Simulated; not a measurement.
# YPd2Sn, r2SCAN: a self-consistent calculation at fixed positions

Program: an electronic-structure code (development build), plane waves with its own PAW datasets. The cell matches entry 1523933 of the Crystallography Open Database, at 1.038 times its volume per atom.

## Input

Lengths are in Å, energies in eV and positions fractional. Keys for the starting density, mixing and convergence are left out.

```yaml
crystal:
  lattice:
    - [0.0, 3.40115252, 3.40115252]
    - [3.40115252, 0.0, 3.40115252]
    - [3.40115252, 3.40115252, 0.0]
  atoms:
    - { symbol: "Y", position: [0.5, 0.5, 0.5] }
    - { symbol: Pd, position: [0.25, 0.25, 0.25] }
    - { symbol: Pd, position: [0.75, 0.75, 0.75] }
    - { symbol: Sn, position: [0.0, 0.0, 0.0] }
kpoints:
  mp_grid: { grid: [5, 5, 5], shift: [0.0, 0.0, 0.0] }
magnetization:
  spin_polarized: false
scf:
  occupations: { method: fermi_dirac, width: 0.1306 }
  lower_state_search: "off"
hamiltonian:
  pseudopotentials: { kind: paw }
  xc: r2scan
basis:
  ecutwfc: 500
```

## Result

- Free energy: -23873.4559 eV per cell, -5968.3640 eV per atom (its zero depends on the PAW datasets)
- Energy extrapolated to zero smearing: -23873.4023 eV per cell
- Valence electrons: 61
- k-points at the start of the run: 10
- Spin: not polarised

Electrons near each atom are the smooth valence density's integral over a sphere (radii in Å: Y 1.40, Pd 1.40, Sn 1.40). The spheres may overlap, only waves up to 11 Å⁻¹ are summed, and the values aren't ionic charges.

| Atom | Electrons |
|---|---|
| Y 1 | 8.90 |
| Pd 2 | 17.33 |
| Pd 3 | 17.33 |
| Sn 4 | 12.28 |

Long-wave Fourier components of the smooth valence density, as its integral over the cell times exp(-iG·r), in electrons:

| h k l | d, Å | Re | Im |
|---|---|---|---|
| 0 0 1 | 3.927 | 3.14 | 0.00 |
| 0 1 0 | 3.927 | 3.14 | 0.00 |
| 1 0 0 | 3.927 | 3.14 | 0.00 |
| 1 1 1 | 3.927 | 3.14 | 0.00 |
| 0 1 1 | 3.401 | -10.6 | 0.00 |
| 1 0 1 | 3.401 | -10.6 | 0.00 |
| 1 1 0 | 3.401 | -10.6 | 0.00 |
| 1 2 1 | 2.405 | 29.3 | 0.00 |
| 2 1 1 | 2.405 | 29.3 | 0.00 |
| 0 1 -1 | 2.405 | 29.3 | 0.00 |
| 1 0 -1 | 2.405 | 29.3 | 0.00 |
| 1 1 2 | 2.405 | 29.3 | 0.00 |
| 1 -1 0 | 2.405 | 29.3 | 0.00 |
| 0 1 2 | 2.051 | 2.40 | 0.00 |

This state isn't known to be the ground state.
